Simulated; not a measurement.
# Pb2Ti2O6, r2SCAN +U: a self-consistent calculation at fixed positions

Program: an electronic-structure code (development build), plane waves with its own PAW datasets. The cell matches entry 2107522 of the Crystallography Open Database, at 1.038 times its volume per atom.

## Input

Lengths are in Å, energies in eV and positions fractional. Keys for the starting density, mixing and convergence are left out.

```yaml
crystal:
  lattice:
    - [3.95352212, 3.95352212, 0.0]
    - [0.0, 3.95352212, 4.19290245]
    - [3.95352212, 0.0, 4.19290245]
  atoms:
    - { symbol: Pb, position: [0.0, 0.0, 0.0] }
    - { symbol: Pb, position: [0.5, 0.5, 0.5] }
    - { symbol: Ti, position: [0.2316, 0.2684, 0.2684] }
    - { symbol: Ti, position: [0.7316, 0.7684, 0.7684] }
    - { symbol: O, position: [0.445, 0.055, 0.055] }
    - { symbol: O, position: [0.945, 0.555, 0.555] }
    - { symbol: O, position: [0.4455, 0.5545, 0.0545] }
    - { symbol: O, position: [0.9455, 0.0545, 0.5545] }
    - { symbol: O, position: [0.4455, 0.0545, 0.5545] }
    - { symbol: O, position: [0.9455, 0.5545, 0.0545] }
kpoints:
  mp_grid: { grid: [4, 4, 4], shift: [0.0, 0.0, 0.0] }
magnetization:
  spin_polarized: true
scf:
  occupations: { method: methfessel_paxton, width: 0.0107 }
hamiltonian:
  pseudopotentials: { kind: paw }
  xc: r2scan
  hubbard:
    projectors: all-electron-ortho-atomic
    sites: [{ species: Ti, l: d, u_eff: 6.17 }]
basis:
  ecutwfc: 500
```

## Result

- Free energy: -32261.6509 eV per cell, -3226.1651 eV per atom (its zero depends on the PAW datasets)
- Energy extrapolated to zero smearing: -32261.6509 eV per cell
- Valence electrons: 88
- k-points at the start of the run: 13
- Spin: collinear, with every site's spin moment under 0.01 μB

Electrons near each atom are the smooth valence density's integral over a sphere (radii in Å: Pb 1.40, Ti 1.40, O 0.95). The spheres may overlap, only waves up to 11 Å⁻¹ are summed, and the values aren't ionic charges.

| Atom | Electrons |
|---|---|
| Pb 1 | 11.79 |
| Pb 2 | 11.79 |
| Ti 3 | 11.65 |
| Ti 4 | 11.65 |
| O 5 | 5.74 |
| O 6 | 5.74 |
| O 7 | 5.75 |
| O 8 | 5.75 |
| O 9 | 5.75 |
| O 10 | 5.75 |

Long-wave Fourier components of the smooth valence density, as its integral over the cell times exp(-iG·r), in electrons:

| h k l | d, Å | Re | Im |
|---|---|---|---|
| 0 1 1 | 4.193 | -5.74 | 10.5 |
| 1 0 1 | 3.954 | -8.45 | 0.00 |
| 1 1 0 | 3.954 | -8.45 | 0.00 |
| 1 0 -1 | 2.877 | 20.7 | -2.52 |
| 1 1 2 | 2.877 | 20.7 | 2.52 |
| 1 -1 0 | 2.877 | 20.7 | -2.52 |
| 1 2 1 | 2.877 | 20.7 | 2.52 |
| 0 1 -1 | 2.796 | 18.4 | 0.00 |
| 2 1 1 | 2.796 | 18.4 | 0.00 |
| 0 0 2 | 2.326 | 17.1 | -11.6 |
| 0 2 0 | 2.326 | 17.1 | -11.6 |
| 2 0 0 | 2.326 | 17.1 | 11.6 |
| 2 2 2 | 2.326 | 17.1 | -11.6 |
| 0 2 2 | 2.096 | 22.0 | -23.8 |

This state isn't known to be the ground state.
